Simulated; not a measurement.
# PuSb, a composed functional: a self-consistent calculation at fixed positions

Program: an electronic-structure code (development build), plane waves with its own PAW datasets. The cell matches entry 1537951 of the Crystallography Open Database, at 1.040 times its volume per atom.

## Input

Lengths are in Å, energies in eV and positions fractional. Keys for the starting density, mixing and convergence are left out.

```yaml
crystal:
  lattice:
    - [0.0, 3.153433, 3.153433]
    - [3.153433, 0.0, 3.153433]
    - [3.153433, 3.153433, 0.0]
  atoms:
    - { symbol: Pu, position: [0.0, 0.0, 0.0] }
    - { symbol: Sb, position: [0.5, 0.5, 0.5] }
kpoints:
  mp_grid: { grid: [3, 3, 3], shift: [0, 0, 0] }
magnetization:
  spin_polarized: false
scf:
  occupations: { method: fermi_dirac }
hamiltonian:
  pseudopotentials: { kind: paw }
  xc: { preset: r2scan0, exx: 0.102 }
basis:
  ecutwfc: 500
```

## Result

The hybrid ran on the mesh above. Its free energy and density were then corrected to a 5×5×5 mesh, by adding the change that an r2SCAN run showed between the two meshes.

- Free energy: -21573.3671 eV per cell, -10786.6835 eV per atom (its zero depends on the PAW datasets)
- Valence electrons: 31
- Spin: not polarised

Electrons near each atom are the smooth valence density's integral over a sphere (radii in Å: Pu 1.40, Sb 1.40). The spheres may overlap, only waves up to 11 Å⁻¹ are summed, and the values aren't ionic charges.

| Atom | Electrons |
|---|---|
| Pu 1 | 13.16 |
| Sb 2 | 13.33 |

Long-wave Fourier components of the smooth valence density, as the integral over the cell of the density times exp(-iG·r), in electrons:

| h k l | d, Å | Re | Im |
|---|---|---|---|
| 0 0 1 | 3.641 | -1.17 | 0.00 |
| 0 1 0 | 3.641 | -1.14 | 0.00 |
| 1 0 0 | 3.641 | -1.17 | 0.00 |
| 1 1 1 | 3.641 | -1.17 | 0.00 |
| 0 1 1 | 3.153 | 17.2 | 0.00 |
| 1 0 1 | 3.153 | 17.2 | 0.00 |
| 1 1 0 | 3.153 | 17.2 | 0.00 |
| 0 1 -1 | 2.230 | 11.2 | 0.00 |
| 1 0 -1 | 2.230 | 11.2 | 0.00 |
| 1 1 2 | 2.230 | 11.2 | 0.00 |
| 1 2 1 | 2.230 | 11.2 | 0.00 |
| 1 -1 0 | 2.230 | 11.2 | 0.00 |
| 2 1 1 | 2.230 | 11.2 | 0.00 |
| 0 1 2 | 1.902 | -2.31 | 0.00 |

This state isn't known to be the ground state.
